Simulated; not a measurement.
# Ir2B2Ge, PBEsol: a self-consistent calculation at fixed positions

Program: an electronic-structure code (development build), plane waves with its own PAW datasets. The cell is a known structure type with other elements put in, at an estimated volume. It was generated, and needn't be a real material.

## Input

Lengths are in Å, energies in eV and positions fractional. Keys for the starting density, mixing and convergence are left out.

```yaml
crystal:
  lattice:
    - [0.0, 2.991608, 0.0]
    - [2.991608, 0.0, 0.0]
    - [1.495804, 1.495804, -6.371113]
  atoms:
    - { symbol: Ir, position: [0.37347, 0.37347, 0.25306] }
    - { symbol: Ir, position: [0.62653, 0.62653, 0.74694] }
    - { symbol: B, position: [0.75, 0.25, 0.5] }
    - { symbol: B, position: [0.25, 0.75, 0.5] }
    - { symbol: Ge, position: [0.0, 0.0, 0.0] }
kpoints:
  mp_grid: { grid: [6, 6, 3], shift: [0.0, 0.0, 0.0] }
magnetization:
  spin_polarized: false
scf:
  occupations: { method: gaussian, width: 0.1539 }
  lower_state_search: "off"
hamiltonian:
  pseudopotentials: { kind: paw }
  xc: pbesol
basis:
  ecutwfc: 420
```

## Result

- Free energy: -28157.4096 eV per cell, -5631.4819 eV per atom (its zero depends on the PAW datasets)
- Energy extrapolated to zero smearing: -28157.3869 eV per cell
- Valence electrons: 54
- k-points at the start of the run: 34
- Spin: not polarised

Electrons near each atom are the smooth valence density's integral over a sphere (radii in Å: Ir 1.40, B 1.15, Ge 1.40). The spheres may overlap, only waves up to 11 Å⁻¹ are summed, and the values aren't ionic charges.

| Atom | Electrons |
|---|---|
| Ir 1 | 16.43 |
| Ir 2 | 16.43 |
| B 3 | 3.23 |
| B 4 | 3.23 |
| Ge 5 | 13.31 |

Long-wave Fourier components of the smooth valence density, as its integral over the cell times exp(-iG·r), in electrons:

| h k l | d, Å | Re | Im |
|---|---|---|---|
| 0 0 1 | 6.371 | 7.05 | 0.00 |
| 0 0 2 | 3.186 | -8.20 | 0.00 |
| 0 1 0 | 2.912 | -3.97 | 0.00 |
| 0 1 1 | 2.912 | -3.97 | 0.00 |
| 1 0 0 | 2.912 | -3.97 | 0.00 |
| 1 0 1 | 2.912 | -3.97 | 0.00 |
| 0 1 2 | 2.446 | 19.9 | 0.00 |
| 0 1 -1 | 2.446 | 19.9 | 0.00 |
| 1 0 2 | 2.446 | 19.9 | 0.00 |
| 1 0 -1 | 2.446 | 19.9 | 0.00 |
| 0 0 3 | 2.124 | 7.45 | 0.00 |
| 1 1 1 | 2.115 | 19.0 | 0.00 |
| 1 -1 0 | 2.115 | 18.9 | 0.00 |
| 1 1 0 | 2.008 | 8.01 | 0.00 |

This state isn't known to be the ground state.
